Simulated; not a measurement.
# K2CaC2Cl6, r2SCAN: a self-consistent calculation at fixed positions

Program: an electronic-structure code (development build), plane waves with its own PAW datasets. The cell is a known structure type with other elements put in, then strained and with its atoms displaced. It was generated, and needn't be a real material.

## Input

Lengths are in Å, energies in eV and positions fractional. Keys for the starting density, mixing and convergence are left out.

```yaml
crystal:
  lattice:
    - [6.388667, -0.016617, -0.039903]
    - [-3.208724, 5.624509, -0.01121]
    - [-3.243969, 1.839938, 7.333932]
  atoms:
    - { symbol: K, position: [0.216682, 0.734419, 0.651935] }
    - { symbol: K, position: [0.76409, 0.217642, 0.36427] }
    - { symbol: Ca, position: [0.002238, 0.009964, 0.010539] }
    - { symbol: C, position: [0.596387, 0.393536, 0.751007] }
    - { symbol: C, position: [0.419419, 0.599726, 0.244933] }
    - { symbol: Cl, position: [0.732308, 0.257268, 0.772671] }
    - { symbol: Cl, position: [0.73035, 0.713489, 0.746343] }
    - { symbol: Cl, position: [0.324379, 0.271386, 0.77962] }
    - { symbol: Cl, position: [0.233991, 0.712972, 0.235627] }
    - { symbol: Cl, position: [0.674621, 0.686198, 0.255136] }
    - { symbol: Cl, position: [0.254126, 0.283009, 0.246591] }
kpoints:
  mp_grid: { grid: [4, 4, 3], shift: [0.5, 0.5, 0.5] }
magnetization:
  spin_polarized: false
scf:
  occupations: { method: fermi_dirac }
  lower_state_search: "off"
hamiltonian:
  pseudopotentials: { kind: paw }
  xc: r2scan
basis:
  ecutwfc: 500
```

## Result

- Free energy: -11906.9207 eV per cell, -1082.4473 eV per atom (its zero depends on the PAW datasets)
- Energy extrapolated to zero smearing: -11906.8584 eV per cell
- Valence electrons: 78
- k-points at the start of the run: 24
- Spin: not polarised

Electrons near each atom are the smooth valence density's integral over a sphere (radii in Å: K 1.40, Ca 1.40, C 1.06, Cl 1.28). The spheres may overlap, only waves up to 11 Å⁻¹ are summed, and the values aren't ionic charges.

| Atom | Electrons |
|---|---|
| K 1 | 7.81 |
| K 2 | 7.81 |
| Ca 3 | 8.60 |
| C 4 | 5.05 |
| C 5 | 5.04 |
| Cl 6 | 7.05 |
| Cl 7 | 6.45 |
| Cl 8 | 6.73 |
| Cl 9 | 6.64 |
| Cl 10 | 7.10 |
| Cl 11 | 6.50 |

Long-wave Fourier components of the smooth valence density, as its integral over the cell times exp(-iG·r), in electrons:

| h k l | d, Å | Re | Im |
|---|---|---|---|
| 0 0 1 | 7.324 | 1.51 | -0.22 |
| 0 1 0 | 5.455 | -3.62 | -1.04 |
| 1 -1 -1 | 5.402 | 2.24 | 1.06 |
| 1 0 0 | 5.352 | -1.57 | 0.23 |
| 1 0 -1 | 4.979 | 10.9 | -0.55 |
| 0 1 1 | 4.978 | 10.3 | -1.37 |
| 1 -1 0 | 4.954 | 7.30 | 0.31 |
| 0 1 -1 | 3.949 | 3.38 | -1.56 |
| 1 -1 -2 | 3.920 | -0.27 | 1.33 |
| 1 0 1 | 3.869 | 1.42 | -2.62 |
| 0 0 2 | 3.662 | -27.3 | 1.12 |
| 1 0 -2 | 3.470 | 26.0 | 2.94 |
| 0 1 2 | 3.442 | 29.1 | -0.51 |
| 1 -1 1 | 3.440 | 23.0 | -1.99 |

This state isn't known to be the ground state.
